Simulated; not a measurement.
# SrVO3, LDA +U with spin-orbit coupling: a self-consistent calculation at fixed positions

Program: an electronic-structure code (development build), plane waves with its own PAW datasets. The cell is strained, with displaced atoms. It was generated, and needn't be a real material.

## Input

Lengths are in Å, energies in eV and positions fractional. Keys for the starting density, mixing and convergence are left out.

```yaml
crystal:
  lattice:
    - [3.874766, 0.005443, 0.000902]
    - [0.005443, 3.873162, 0.003328]
    - [0.000902, 0.003328, 3.865263]
  atoms:
    - { symbol: Sr, position: [0.025488, 0.020306, 0.019736] }
    - { symbol: V, position: [0.506353, 0.470491, 0.490678] }
    - { symbol: O, position: [0.493466, 0.03721, 0.492619] }
    - { symbol: O, position: [0.960718, 0.486629, 0.435599] }
    - { symbol: O, position: [0.508926, 0.512816, 0.99098] }
kpoints:
  mp_grid: { grid: [5, 5, 5], shift: [0.0, 0.5, 0.0] }
magnetization:
  noncollinear: true
  spin_orbit: true
scf:
  occupations: { method: fermi_dirac }
hamiltonian:
  pseudopotentials: { kind: paw_fr }
  xc: lda
  hubbard:
    projectors: all-electron-ortho-atomic
    sites: [{ species: V, l: d, u: 3.02, j: 0.8 }]
basis:
  ecutwfc: 420
```

## Result

- Free energy: -7974.9778 eV per cell, -1594.9956 eV per atom (its zero depends on the PAW datasets)
- Energy extrapolated to zero smearing: -7974.9361 eV per cell
- Valence electrons: 41
- k-points at the start of the run: 63
- Spin: spinor wavefunctions, with every site's spin moment under 0.01 μB

Electrons near each atom are the smooth valence density's integral over a sphere (radii in Å: Sr 1.40, V 1.40, O 0.95). The spheres may overlap, only waves up to 11 Å⁻¹ are summed, and the values aren't ionic charges.

| Atom | Electrons |
|---|---|
| Sr 1 | 8.12 |
| V 2 | 13.98 |
| O 3 | 5.77 |
| O 4 | 5.74 |
| O 5 | 5.70 |

Eigenvalues of the Hubbard occupation matrices (spin and orbital together):

- V 2 3d: 0.31 0.31 0.32 0.32 0.33 0.33 0.36 0.36 0.41 0.41

Long-wave Fourier components of the smooth valence density, as its integral over the cell times exp(-iG·r), in electrons:

| h k l | d, Å | Re | Im |
|---|---|---|---|
| 1 0 0 | 3.875 | -8.83 | 0.75 |
| 0 1 0 | 3.873 | -8.68 | -3.75 |
| 0 0 1 | 3.865 | -8.20 | -3.27 |
| 1 1 0 | 2.743 | 7.60 | -1.19 |
| 0 1 1 | 2.738 | 6.79 | 3.72 |
| 1 0 1 | 2.737 | 8.23 | -3.24 |
| 1 0 -1 | 2.736 | 7.59 | 0.20 |
| 1 -1 0 | 2.736 | 7.58 | -3.62 |
| 0 1 -1 | 2.734 | 7.50 | 1.41 |
| 1 1 1 | 2.239 | 5.95 | -0.93 |
| 1 1 -1 | 2.235 | 6.81 | -2.80 |
| 1 -1 -1 | 2.234 | 7.04 | 1.96 |
| 1 -1 1 | 2.232 | 6.29 | 3.91 |
| 2 0 0 | 1.937 | 15.7 | 0.21 |

A later search on this cell and these settings reached a lower state, so the state above isn't the ground state.
